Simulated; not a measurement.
# Cu4S3K, PBE: a self-consistent calculation at fixed positions

Program: an electronic-structure code (development build), plane waves with its own PAW datasets. The cell is a known structure type with other elements put in, then strained and with its atoms displaced. It was generated, and needn't be a real material.

## Input

Lengths are in Å, energies in eV and positions fractional. Keys for the starting density, mixing and convergence are left out.

```yaml
crystal:
  lattice:
    - [3.930423, -0.019764, 0.055936]
    - [-0.019764, 3.881567, -0.089708]
    - [0.13529, -0.216971, 9.541833]
  atoms:
    - { symbol: Cu, position: [0.995854, 0.505138, 0.163276] }
    - { symbol: Cu, position: [0.497632, 0.015574, 0.161119] }
    - { symbol: Cu, position: [0.003243, 0.507213, 0.838797] }
    - { symbol: Cu, position: [0.503967, 0.001631, 0.838949] }
    - { symbol: S, position: [0.490218, 0.487394, 0.999953] }
    - { symbol: S, position: [0.002781, 0.000733, 0.299388] }
    - { symbol: S, position: [0.002964, 0.00382, 0.696951] }
    - { symbol: K, position: [0.502131, 0.514665, 0.494755] }
kpoints:
  mp_grid: { grid: [5, 5, 2], shift: [0.0, 0.5, 0.0] }
magnetization:
  spin_polarized: false
scf:
  occupations: { method: fermi_dirac }
  lower_state_search: "off"
hamiltonian:
  pseudopotentials: { kind: paw }
  xc: pbe
basis:
  ecutwfc: 420
```

## Result

- Free energy: -30747.8668 eV per cell, -3843.4833 eV per atom (its zero depends on the PAW datasets)
- Energy extrapolated to zero smearing: -30747.8004 eV per cell
- Valence electrons: 103
- k-points at the start of the run: 26
- Spin: not polarised

Electrons near each atom are the smooth valence density's integral over a sphere (radii in Å: Cu 1.40, S 1.32, K 1.40). The spheres may overlap, only waves up to 11 Å⁻¹ are summed, and the values aren't ionic charges.

| Atom | Electrons |
|---|---|
| Cu 1 | 18.61 |
| Cu 2 | 18.58 |
| Cu 3 | 18.56 |
| Cu 4 | 18.57 |
| S 5 | 5.46 |
| S 6 | 5.42 |
| S 7 | 5.38 |
| K 8 | 7.87 |

Long-wave Fourier components of the smooth valence density, as the integral over the cell of the density times exp(-iG·r), in electrons:

| h k l | d, Å | Re | Im |
|---|---|---|---|
| 0 0 1 | 9.531 | 32.5 | -0.44 |
| 0 0 2 | 4.766 | -26.0 | 0.49 |
| 1 0 0 | 3.929 | -2.30 | -0.03 |
| 0 1 0 | 3.878 | -2.33 | -0.32 |
| 1 0 1 | 3.669 | 0.12 | -0.06 |
| 0 1 -1 | 3.651 | 1.64 | -1.38 |
| 1 0 -1 | 3.597 | -0.03 | -0.19 |
| 0 1 1 | 3.537 | -0.78 | -0.69 |
| 0 0 3 | 3.177 | -57.0 | 0.25 |
| 0 1 -2 | 3.078 | -10.4 | 1.04 |
| 1 0 2 | 3.074 | -12.5 | -0.39 |
| 1 0 -2 | 2.991 | -12.1 | 0.13 |
| 0 1 2 | 2.943 | -12.4 | -0.02 |
| 1 -1 0 | 2.773 | -44.5 | -2.24 |

This state isn't known to be the ground state.
